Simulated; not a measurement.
# SmPb3, PBE: a self-consistent calculation at fixed positions

Program: an electronic-structure code (development build), plane waves with its own PAW datasets. The cell is a known structure type with other elements put in, then strained and with its atoms displaced. It was generated, and needn't be a real material.

## Input

Lengths are in Å, energies in eV and positions fractional. Keys for the starting density, mixing and convergence are left out.

```yaml
crystal:
  lattice:
    - [4.886702, -0.059246, -0.046862]
    - [-0.059246, 5.133487, -0.148385]
    - [-0.046862, -0.148385, 4.816762]
  atoms:
    - { symbol: Sm, position: [0.009054, 0.998469, 0.947899] }
    - { symbol: Pb, position: [0.045886, 0.510512, 0.504546] }
    - { symbol: Pb, position: [0.488494, 0.991887, 0.508231] }
    - { symbol: Pb, position: [0.506987, 0.477986, 0.967686] }
kpoints:
  mp_grid: { grid: [4, 4, 4], shift: [0.5, 0.5, 0.0] }
magnetization:
  spin_polarized: true
scf:
  occupations: { method: fermi_dirac, width: 0.0426 }
hamiltonian:
  pseudopotentials: { kind: paw }
  xc: pbe
basis:
  ecutwfc: 420
```

## Result

- Free energy: -43965.0320 eV per cell, -10991.2580 eV per atom (its zero depends on the PAW datasets)
- Energy extrapolated to zero smearing: -43965.0026 eV per cell
- Valence electrons: 58
- k-points at the start of the run: 32
- Spin: collinear
- Total spin moment of the cell: about 6.0 μB

Electrons near each atom are the smooth valence density's integral over a sphere (radii in Å: Sm 1.40, Pb 1.40). The spheres may overlap, only waves up to 11 Å⁻¹ are summed, and the values aren't ionic charges. The spin moments are the program's own, from other spheres that don't overlap.

| Atom | Electrons | Spin moment, μB |
|---|---|---|
| Sm 1 | 13.76 | 5.70 |
| Pb 2 | 12.05 | 0.01 |
| Pb 3 | 12.06 | 0.02 |
| Pb 4 | 12.04 | 0.01 |

Long-wave Fourier components of the smooth valence density, as its integral over the cell times exp(-iG·r), in electrons:

| h k l | d, Å | Re | Im |
|---|---|---|---|
| 0 1 0 | 5.125 | 1.64 | -0.11 |
| 1 0 0 | 4.885 | 1.06 | -4.05 |
| 0 0 1 | 4.810 | 0.62 | 6.93 |
| 0 1 -1 | 3.617 | 0.85 | -3.89 |
| 1 -1 0 | 3.580 | 1.34 | -0.52 |
| 1 1 0 | 3.494 | 1.81 | 2.26 |
| 1 0 -1 | 3.463 | 1.01 | 1.62 |
| 0 1 1 | 3.407 | 1.12 | -0.37 |
| 1 0 1 | 3.393 | 1.42 | 4.07 |
| 1 -1 1 | 2.910 | 29.6 | 0.34 |
| 1 1 -1 | 2.904 | 29.0 | -4.96 |
| 1 -1 -1 | 2.836 | 28.0 | -6.64 |
| 1 1 1 | 2.755 | 27.2 | 2.16 |
| 0 2 0 | 2.563 | 25.7 | 1.65 |

This state isn't known to be the ground state. An open f shell has many self-consistent states, and a run often ends in a higher one.
